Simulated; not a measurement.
# Si2Mo2PrC, r2SCAN: a self-consistent calculation at fixed positions

Program: an electronic-structure code (development build), plane waves with its own PAW datasets. The cell is disordered. It was generated, and needn't be a real material.

## Input

Lengths are in Å, energies in eV and positions fractional. Keys for the starting density, mixing and convergence are left out.

```yaml
crystal:
  lattice:
    - [5.260004, -0.086763, 0.548292]
    - [0.142976, 4.463506, -0.188157]
    - [0.627226, -0.582114, 4.501147]
  atoms:
    - { symbol: Si, position: [0.209146, 0.127389, 0.263469] }
    - { symbol: Si, position: [0.969838, 0.764188, 0.483524] }
    - { symbol: Mo, position: [0.397994, 0.600776, 0.112033] }
    - { symbol: Mo, position: [0.485914, 0.003141, 0.705842] }
    - { symbol: Pr, position: [0.94976, 0.333007, 0.866205] }
    - { symbol: C, position: [0.620316, 0.028767, 0.197743] }
kpoints:
  mp_grid: { grid: [4, 4, 4], shift: [0.5, 0.0, 0.5] }
magnetization:
  spin_polarized: false
scf:
  occupations: { method: fermi_dirac, width: 0.0104 }
  lower_state_search: standard
hamiltonian:
  pseudopotentials: { kind: paw }
  xc: r2scan
basis:
  ecutwfc: 500
```

## Result

- Free energy: -18408.8092 eV per cell, -3068.1349 eV per atom (its zero depends on the PAW datasets)
- Energy extrapolated to zero smearing: -18408.8052 eV per cell
- Valence electrons: 53
- k-points at the start of the run: 32
- Spin: not polarised

Electrons near each atom are the smooth valence density's integral over a sphere (radii in Å: Si 1.40, Mo 1.40, Pr 1.40, C 1.06). The spheres may overlap, only waves up to 11 Å⁻¹ are summed, and the values aren't ionic charges.

| Atom | Electrons |
|---|---|
| Si 1 | 3.97 |
| Si 2 | 3.55 |
| Mo 3 | 12.80 |
| Mo 4 | 12.58 |
| Pr 5 | 10.68 |
| C 6 | 3.57 |

Long-wave Fourier components of the smooth valence density, as its integral over the cell times exp(-iG·r), in electrons:

| h k l | d, Å | Re | Im |
|---|---|---|---|
| 1 0 0 | 5.127 | -10.4 | -4.60 |
| 0 1 0 | 4.403 | 2.61 | -1.39 |
| 0 0 1 | 4.382 | 9.31 | 4.28 |
| 1 0 1 | 3.827 | -5.49 | 0.24 |
| 1 1 0 | 3.431 | -3.67 | -4.60 |
| 0 1 -1 | 3.412 | -15.7 | -8.28 |
| 1 -1 0 | 3.257 | -11.1 | 10.8 |
| 1 -1 1 | 3.061 | 3.31 | -1.03 |
| 1 0 -1 | 2.989 | 2.36 | -3.57 |
| 0 1 1 | 2.870 | -2.24 | 5.60 |
| 1 1 1 | 2.742 | 11.2 | -13.5 |
| 1 1 -1 | 2.662 | 1.12 | 7.08 |
| 2 0 0 | 2.564 | 11.4 | 7.64 |
| 2 0 1 | 2.495 | 0.32 | 12.6 |

This state isn't known to be the ground state.
